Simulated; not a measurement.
# CrCsCl3, Hartree-Fock: a self-consistent calculation at fixed positions

Program: an electronic-structure code (development build), plane waves with its own PAW datasets. The cell is a known structure type with other elements put in, at an estimated volume. It was generated, and needn't be a real material.

## Input

Lengths are in Å, energies in eV and positions fractional. Keys for the starting density, mixing and convergence are left out.

```yaml
crystal:
  lattice:
    - [5.389137, 0.0, 0.0]
    - [0.0, 5.389137, 0.0]
    - [0.0, 0.0, 5.389137]
  atoms:
    - { symbol: Cr, position: [0.5, 0.5, 0.5], spin: 3.0 }
    - { symbol: Cs, position: [0.0, 0.0, 0.0] }
    - { symbol: Cl, position: [0.5, 0.5, 0.0] }
    - { symbol: Cl, position: [0.0, 0.5, 0.5] }
    - { symbol: Cl, position: [0.5, 0.0, 0.5] }
kpoints:
  mp_grid: { grid: [4, 4, 4], shift: [0, 0, 0] }
magnetization:
  spin_polarized: true
scf:
  occupations: { method: fermi_dirac }
hamiltonian:
  pseudopotentials: { kind: paw }
  xc: hf
basis:
  ecutwfc: 420
```

## Result

- Free energy: -12161.1782 eV per cell, -2432.2356 eV per atom (its zero depends on the PAW datasets)
- Energy extrapolated to zero smearing: -12161.1782 eV per cell
- Valence electrons: 44
- k-points at the start of the run: 10
- Spin: collinear
- Total spin moment of the cell: about 4.0 μB

Electrons near each atom are the smooth valence density's integral over a sphere (radii in Å: Cr 1.40, Cs 1.40, Cl 1.28). The spheres may overlap, only waves up to 11 Å⁻¹ are summed, and the values aren't ionic charges. The spin moments are the program's own, from other spheres that don't overlap.

| Atom | Electrons | Spin moment, μB |
|---|---|---|
| Cr 1 | 12.42 | 3.76 |
| Cs 2 | 6.65 | 0.00 |
| Cl 3 | 6.28 | -0.01 |
| Cl 4 | 6.28 | -0.01 |
| Cl 5 | 6.28 | 0.02 |

Long-wave Fourier components of the smooth valence density, as its integral over the cell times exp(-iG·r), in electrons:

| h k l | d, Å | Re | Im |
|---|---|---|---|
| 0 0 1 | 5.389 | -11.5 | 0.00 |
| 0 1 0 | 5.389 | -11.4 | 0.00 |
| 1 0 0 | 5.389 | -11.5 | 0.00 |
| 0 1 1 | 3.811 | 10.0 | 0.00 |
| 0 1 -1 | 3.811 | 10.0 | 0.00 |
| 1 0 1 | 3.811 | 10.1 | 0.00 |
| 1 0 -1 | 3.811 | 10.1 | 0.00 |
| 1 1 0 | 3.811 | 10.0 | 0.00 |
| 1 -1 0 | 3.811 | 10.0 | 0.00 |
| 1 1 1 | 3.111 | 4.95 | 0.00 |
| 1 1 -1 | 3.111 | 4.95 | 0.00 |
| 1 -1 1 | 3.111 | 4.95 | 0.00 |
| 1 -1 -1 | 3.111 | 4.95 | 0.00 |
| 0 0 2 | 2.695 | 20.0 | 0.00 |

This state isn't known to be the ground state.
